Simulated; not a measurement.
# ZnCu, PBE: a self-consistent calculation at fixed positions

Program: an electronic-structure code (development build), plane waves with its own PAW datasets. The cell is a known structure type with other elements put in, at an estimated volume. It was generated, and needn't be a real material.

## Input

Lengths are in Å, energies in eV and positions fractional. Keys for the starting density, mixing and convergence are left out.

```yaml
crystal:
  lattice:
    - [2.910756, 0.0, 0.0]
    - [0.0, 2.910756, 0.0]
    - [0.0, 0.0, 2.910756]
  atoms:
    - { symbol: Zn, position: [0.5, 0.5, 0.5] }
    - { symbol: Cu, position: [0.0, 0.0, 0.0] }
kpoints:
  mp_grid: { grid: [6, 6, 6], shift: [0.0, 0.0, 0.0] }
magnetization:
  spin_polarized: false
scf:
  occupations: { method: fermi_dirac }
  lower_state_search: "off"
hamiltonian:
  pseudopotentials: { kind: paw }
  xc: pbe
basis:
  ecutwfc: 420
```

## Result

- Free energy: -9944.2890 eV per cell, -4972.1445 eV per atom (its zero depends on the PAW datasets)
- Energy extrapolated to zero smearing: -9944.2721 eV per cell
- Valence electrons: 31
- k-points at the start of the run: 20
- Spin: not polarised

Electrons near each atom are the smooth valence density's integral over a sphere (radii in Å: Zn 1.40, Cu 1.40). The spheres may overlap, only waves up to 11 Å⁻¹ are summed, and the values aren't ionic charges.

| Atom | Electrons |
|---|---|
| Zn 1 | 11.42 |
| Cu 2 | 18.58 |

Long-wave Fourier components of the smooth valence density, as its integral over the cell times exp(-iG·r), in electrons:

| h k l | d, Å | Re | Im |
|---|---|---|---|
| 0 0 1 | 2.911 | 6.07 | 0.00 |
| 0 1 0 | 2.911 | 6.07 | 0.00 |
| 1 0 0 | 2.911 | 6.07 | 0.00 |
| 0 1 1 | 2.058 | 18.1 | 0.00 |
| 0 1 -1 | 2.058 | 18.1 | 0.00 |
| 1 0 1 | 2.058 | 18.1 | 0.00 |
| 1 0 -1 | 2.058 | 18.1 | 0.00 |
| 1 1 0 | 2.058 | 18.1 | 0.00 |
| 1 -1 0 | 2.058 | 18.1 | 0.00 |
| 1 1 1 | 1.681 | 4.29 | 0.00 |
| 1 1 -1 | 1.681 | 4.29 | 0.00 |
| 1 -1 1 | 1.681 | 4.29 | 0.00 |
| 1 -1 -1 | 1.681 | 4.29 | 0.00 |
| 0 0 2 | 1.455 | 13.0 | 0.00 |

This state isn't known to be the ground state.
